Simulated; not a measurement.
# BaTe2Cu2, PBE: a self-consistent calculation at fixed positions

Program: an electronic-structure code (development build), plane waves with its own PAW datasets. The cell is a known structure type with other elements put in, then strained and with its atoms displaced. It was generated, and needn't be a real material.

## Input

Lengths are in Å, energies in eV and positions fractional. Keys for the starting density, mixing and convergence are left out.

```yaml
crystal:
  lattice:
    - [0.029307, 4.175075, 0.008308]
    - [4.112102, 0.029307, 0.02156]
    - [2.035521, 2.088634, -6.730262]
  atoms:
    - { symbol: Ba, position: [0.975395, 0.988372, 0.998942] }
    - { symbol: Te, position: [0.382871, 0.398913, 0.282655] }
    - { symbol: Te, position: [0.594988, 0.630871, 0.755345] }
    - { symbol: Cu, position: [0.787404, 0.273272, 0.483993] }
    - { symbol: Cu, position: [0.224506, 0.772774, 0.505337] }
kpoints:
  mp_grid: { grid: [5, 5, 3], shift: [0.5, 0.5, 0.5] }
magnetization:
  spin_polarized: false
scf:
  occupations: { method: methfessel_paxton, width: 0.1062 }
  lower_state_search: "off"
hamiltonian:
  pseudopotentials: { kind: paw }
  xc: pbe
basis:
  ecutwfc: 420
```

## Result

- Free energy: -33162.7147 eV per cell, -6632.5429 eV per atom (its zero depends on the PAW datasets)
- Energy extrapolated to zero smearing: -33162.7147 eV per cell
- Valence electrons: 80
- k-points at the start of the run: 38
- Spin: not polarised

Electrons near each atom are the smooth valence density's integral over a sphere (radii in Å: Ba 1.40, Te 1.40, Cu 1.40). The spheres may overlap, only waves up to 11 Å⁻¹ are summed, and the values aren't ionic charges.

| Atom | Electrons |
|---|---|
| Ba 1 | 7.41 |
| Te 2 | 14.40 |
| Te 3 | 14.28 |
| Cu 4 | 18.60 |
| Cu 5 | 18.59 |

Long-wave Fourier components of the smooth valence density, as the integral over the cell of the density times exp(-iG·r), in electrons:

| h k l | d, Å | Re | Im |
|---|---|---|---|
| 0 0 1 | 6.745 | -30.3 | -0.84 |
| 1 0 0 | 3.993 | -6.75 | -0.69 |
| 1 0 1 | 3.984 | -11.8 | 1.48 |
| 0 1 0 | 3.945 | -12.1 | 2.02 |
| 0 1 1 | 3.922 | -10.5 | 3.56 |
| 0 0 2 | 3.372 | 14.5 | 6.99 |
| 1 0 -1 | 3.065 | 8.61 | 3.54 |
| 1 0 2 | 3.054 | 21.9 | -2.19 |
| 0 1 -1 | 3.050 | 19.3 | 0.25 |
| 0 1 2 | 3.019 | 22.4 | -5.22 |
| 1 1 1 | 2.950 | -7.42 | 2.44 |
| 1 -1 0 | 2.909 | -6.81 | 0.22 |
| 1 1 0 | 2.713 | 32.5 | -4.39 |
| 1 1 2 | 2.693 | 24.5 | -1.02 |

This state isn't known to be the ground state.
